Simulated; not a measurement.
# Cl4Se4Hg6, PBE: a self-consistent calculation at fixed positions

Program: an electronic-structure code (development build), plane waves with its own PAW datasets. The cell is a known structure type with other elements put in, then strained and with its atoms displaced. It was generated, and needn't be a real material.

## Input

Lengths are in Å, energies in eV and positions fractional. Keys for the starting density, mixing and convergence are left out.

```yaml
crystal:
  lattice:
    - [-4.660943, 4.68523, 4.494504]
    - [4.69592, -4.694224, 4.538475]
    - [4.50988, 4.543161, -4.503498]
  atoms:
    - { symbol: Cl, position: [0.043721, 0.039221, 0.056345] }
    - { symbol: Cl, position: [0.508381, 0.018605, 0.461228] }
    - { symbol: Cl, position: [0.461569, 0.504276, 0.000534] }
    - { symbol: Cl, position: [0.993007, 0.461249, 0.501491] }
    - { symbol: Se, position: [0.555799, 0.560433, 0.564391] }
    - { symbol: Se, position: [0.490471, 0.998855, 0.931697] }
    - { symbol: Se, position: [0.940074, 0.495248, 0.006343] }
    - { symbol: Se, position: [0.014898, 0.954513, 0.525596] }
    - { symbol: Hg, position: [0.22978, 0.551002, 0.311633] }
    - { symbol: Hg, position: [0.757103, 0.931197, 0.201131] }
    - { symbol: Hg, position: [0.297882, 0.252867, 0.560308] }
    - { symbol: Hg, position: [0.2071, 0.763646, 0.941822] }
    - { symbol: Hg, position: [0.562069, 0.293436, 0.248964] }
    - { symbol: Hg, position: [0.936882, 0.188523, 0.746636] }
kpoints:
  mp_grid: { grid: [3, 3, 3], shift: [0.0, 0.0, 0.0] }
magnetization:
  spin_polarized: false
scf:
  occupations: { method: fermi_dirac, width: 0.1112 }
  lower_state_search: "off"
hamiltonian:
  pseudopotentials: { kind: paw }
  xc: pbe
basis:
  ecutwfc: 420
```

## Result

- Free energy: -109080.5239 eV per cell, -7791.4660 eV per atom (its zero depends on the PAW datasets)
- Energy extrapolated to zero smearing: -109080.5237 eV per cell
- Valence electrons: 212
- k-points at the start of the run: 14
- Spin: not polarised

Electrons near each atom are the smooth valence density's integral over a sphere (radii in Å: Cl 1.28, Se 1.40, Hg 1.40). The spheres may overlap, only waves up to 11 Å⁻¹ are summed, and the values aren't ionic charges.

| Atom | Electrons |
|---|---|
| Cl 1 | 6.15 |
| Cl 2 | 6.16 |
| Cl 3 | 6.16 |
| Cl 4 | 6.17 |
| Se 5 | 14.88 |
| Se 6 | 15.00 |
| Se 7 | 14.92 |
| Se 8 | 15.01 |
| Hg 9 | 18.51 |
| Hg 10 | 18.43 |
| Hg 11 | 18.57 |
| Hg 12 | 18.53 |
| Hg 13 | 18.48 |
| Hg 14 | 18.52 |

Long-wave Fourier components of the smooth valence density, as its integral over the cell times exp(-iG·r), in electrons:

| h k l | d, Å | Re | Im |
|---|---|---|---|
| 1 -1 0 | 6.624 | -1.61 | 12.5 |
| 0 1 0 | 6.471 | 2.76 | -15.0 |
| 0 1 -1 | 6.460 | 1.25 | 12.9 |
| 1 0 0 | 6.448 | 2.19 | -14.8 |
| 1 0 -1 | 6.422 | -4.93 | -10.3 |
| 0 0 1 | 6.411 | -1.65 | -10.6 |
| 1 -1 1 | 4.612 | -52.9 | 0.25 |
| 1 -1 -1 | 4.601 | -51.4 | -5.76 |
| 1 1 -1 | 4.516 | -53.1 | -9.04 |
| 1 -2 1 | 3.800 | -18.5 | -34.7 |
| 1 -2 0 | 3.799 | 17.6 | 21.1 |
| 2 -1 0 | 3.785 | -12.9 | 29.8 |
| 2 -1 -1 | 3.777 | -18.6 | 30.4 |
| 0 2 -1 | 3.743 | -16.5 | 28.4 |

This state isn't known to be the ground state.
